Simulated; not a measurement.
# FeGe2S3Se, a composed functional: a self-consistent calculation at fixed positions

Program: an electronic-structure code (development build), plane waves with its own PAW datasets. The cell is a crystal's, with a point defect. It was generated, and needn't be a real material.

## Input

Lengths are in Å, energies in eV and positions fractional. Keys for the starting density, mixing and convergence are left out.

```yaml
crystal:
  lattice:
    - [3.795092, 0.00976, 0.027399]
    - [-1.889094, 3.281808, -0.020314]
    - [0.090399, -0.025201, 12.24614]
  atoms:
    - { symbol: Fe, position: [0.977416, 0.050691, 0.49728] }
    - { symbol: Ge, position: [0.336041, 0.692946, 0.203873] }
    - { symbol: Ge, position: [0.617788, 0.313715, 0.773794] }
    - { symbol: S, position: [0.361476, 0.692653, 0.87413] }
    - { symbol: S, position: [0.675383, 0.378838, 0.142736] }
    - { symbol: Se, position: [0.354056, 0.676459, 0.387022] }
    - { symbol: S, position: [0.63418, 0.305687, 0.620132] }
kpoints:
  mp_grid: { grid: [6, 6, 2], shift: [0.0, 0.5, 0.5] }
magnetization:
  spin_polarized: false
scf:
  occupations: { method: cold, width: 0.0258 }
  lower_state_search: "off"
hamiltonian:
  pseudopotentials: { kind: paw }
  xc:
    exchange: { pbe: { weight: 1.0, kappa: 0.755, mu: 0.2794 } }
    correlation: { pbe: { weight: 1.0, beta: 0.069 } }
basis:
  ecutwfc: 420
```

## Result

- Free energy: -21374.2034 eV per cell, -3053.4576 eV per atom (its zero depends on the PAW datasets)
- Energy extrapolated to zero smearing: -21374.2031 eV per cell
- Valence electrons: 78
- k-points at the start of the run: 36
- Spin: not polarised

Electrons near each atom are the smooth valence density's integral over a sphere (radii in Å: Fe 1.40, Ge 1.40, S 1.32, Se 1.40). The spheres may overlap, only waves up to 11 Å⁻¹ are summed, and the values aren't ionic charges.

| Atom | Electrons |
|---|---|
| Fe 1 | 15.36 |
| Ge 2 | 13.27 |
| Ge 3 | 13.43 |
| S 4 | 5.21 |
| S 5 | 5.43 |
| Se 6 | 15.18 |
| S 7 | 5.73 |

Long-wave Fourier components of the smooth valence density, as its integral over the cell times exp(-iG·r), in electrons:

| h k l | d, Å | Re | Im |
|---|---|---|---|
| 0 0 1 | 12.245 | -18.1 | -6.49 |
| 0 0 2 | 6.122 | -6.37 | 6.80 |
| 0 0 3 | 4.082 | -23.2 | -10.4 |
| 1 0 0 | 3.294 | -13.1 | -6.55 |
| 0 1 0 | 3.287 | -5.52 | 4.60 |
| 1 -1 0 | 3.279 | -7.76 | 11.1 |
| 1 0 1 | 3.189 | -28.2 | 2.53 |
| 1 -1 1 | 3.179 | 11.6 | -5.86 |
| 0 1 -1 | 3.178 | -33.0 | -2.83 |
| 1 0 -1 | 3.172 | 8.70 | 1.91 |
| 0 1 1 | 3.171 | 12.5 | 2.77 |
| 1 -1 -1 | 3.156 | -30.6 | -14.6 |
| 0 0 4 | 3.061 | 5.01 | 8.44 |
| 1 0 2 | 2.914 | 29.0 | -3.53 |

This state isn't known to be the ground state.
